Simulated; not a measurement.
# O10Ge4Ca2, PBE: a self-consistent calculation at fixed positions

Program: an electronic-structure code (development build), plane waves with its own PAW datasets. The cell is strained, with displaced atoms. It was generated, and needn't be a real material.

## Input

Lengths are in Å, energies in eV and positions fractional. Keys for the starting density, mixing and convergence are left out.

```yaml
crystal:
  lattice:
    - [5.287112, -0.127554, -0.138052]
    - [-1.68103, 5.552888, 0.078856]
    - [-1.504943, -2.294346, 6.715278]
  atoms:
    - { symbol: O, position: [0.069147, 0.689174, 0.364459] }
    - { symbol: Ge, position: [0.994835, 0.999805, 0.994036] }
    - { symbol: Ge, position: [0.715975, 0.295459, 0.746597] }
    - { symbol: O, position: [0.270067, 0.840282, 0.080324] }
    - { symbol: O, position: [0.275561, 0.356648, 0.070822] }
    - { symbol: Ca, position: [0.359057, 0.6803, 0.721461] }
    - { symbol: O, position: [0.666563, 0.069641, 0.907097] }
    - { symbol: Ge, position: [0.012374, 0.972515, 0.498954] }
    - { symbol: Ca, position: [0.608717, 0.285463, 0.275577] }
    - { symbol: O, position: [0.679037, 0.738846, 0.433603] }
    - { symbol: O, position: [0.421026, 0.268528, 0.594328] }
    - { symbol: O, position: [0.920022, 0.059315, 0.26803] }
    - { symbol: O, position: [0.71643, 0.643598, 0.919123] }
    - { symbol: Ge, position: [0.314691, 0.677173, 0.26438] }
    - { symbol: O, position: [0.092513, 0.945055, 0.74811] }
    - { symbol: O, position: [0.899003, 0.282291, 0.628098] }
kpoints:
  mp_grid: { grid: [4, 4, 3], shift: [0.0, 0.0, 0.5] }
magnetization:
  spin_polarized: false
scf:
  occupations: { method: fermi_dirac }
  lower_state_search: "off"
hamiltonian:
  pseudopotentials: { kind: paw }
  xc: pbe
basis:
  ecutwfc: 420
```

## Result

- Free energy: -26489.1496 eV per cell, -1655.5718 eV per atom (its zero depends on the PAW datasets)
- Energy extrapolated to zero smearing: -26489.1495 eV per cell
- Valence electrons: 136
- k-points at the start of the run: 26
- Spin: not polarised

Electrons near each atom are the smooth valence density's integral over a sphere (radii in Å: O 0.95, Ge 1.40, Ca 1.40). The spheres may overlap, only waves up to 11 Å⁻¹ are summed, and the values aren't ionic charges.

| Atom | Electrons |
|---|---|
| O 1 | 5.90 |
| Ge 2 | 13.62 |
| Ge 3 | 15.93 |
| O 4 | 5.70 |
| O 5 | 5.64 |
| Ca 6 | 8.61 |
| O 7 | 5.71 |
| Ge 8 | 14.54 |
| Ca 9 | 8.52 |
| O 10 | 5.79 |
| O 11 | 5.85 |
| O 12 | 5.68 |
| O 13 | 5.63 |
| Ge 14 | 14.44 |
| O 15 | 5.76 |
| O 16 | 6.13 |

Long-wave Fourier components of the smooth valence density, as its integral over the cell times exp(-iG·r), in electrons:

| h k l | d, Å | Re | Im |
|---|---|---|---|
| 0 0 1 | 6.688 | -2.61 | 1.93 |
| 0 1 0 | 5.213 | 17.2 | 2.68 |
| 0 1 -1 | 4.966 | -11.5 | -2.85 |
| 1 0 0 | 4.760 | 11.5 | 1.31 |
| 1 0 -1 | 4.644 | 13.1 | -1.70 |
| 1 -1 0 | 4.474 | 5.85 | -0.91 |
| 1 -1 -1 | 3.758 | -6.25 | 6.47 |
| 1 -1 1 | 3.680 | 7.30 | 2.05 |
| 0 1 1 | 3.587 | 19.2 | 1.81 |
| 1 0 1 | 3.398 | -18.1 | -2.28 |
| 0 1 -2 | 3.352 | 36.9 | 2.36 |
| 0 0 2 | 3.344 | -6.92 | 2.66 |
| 1 0 -2 | 3.273 | 36.8 | -1.02 |
| 1 1 -1 | 3.235 | -13.0 | -2.60 |

This state isn't known to be the ground state.
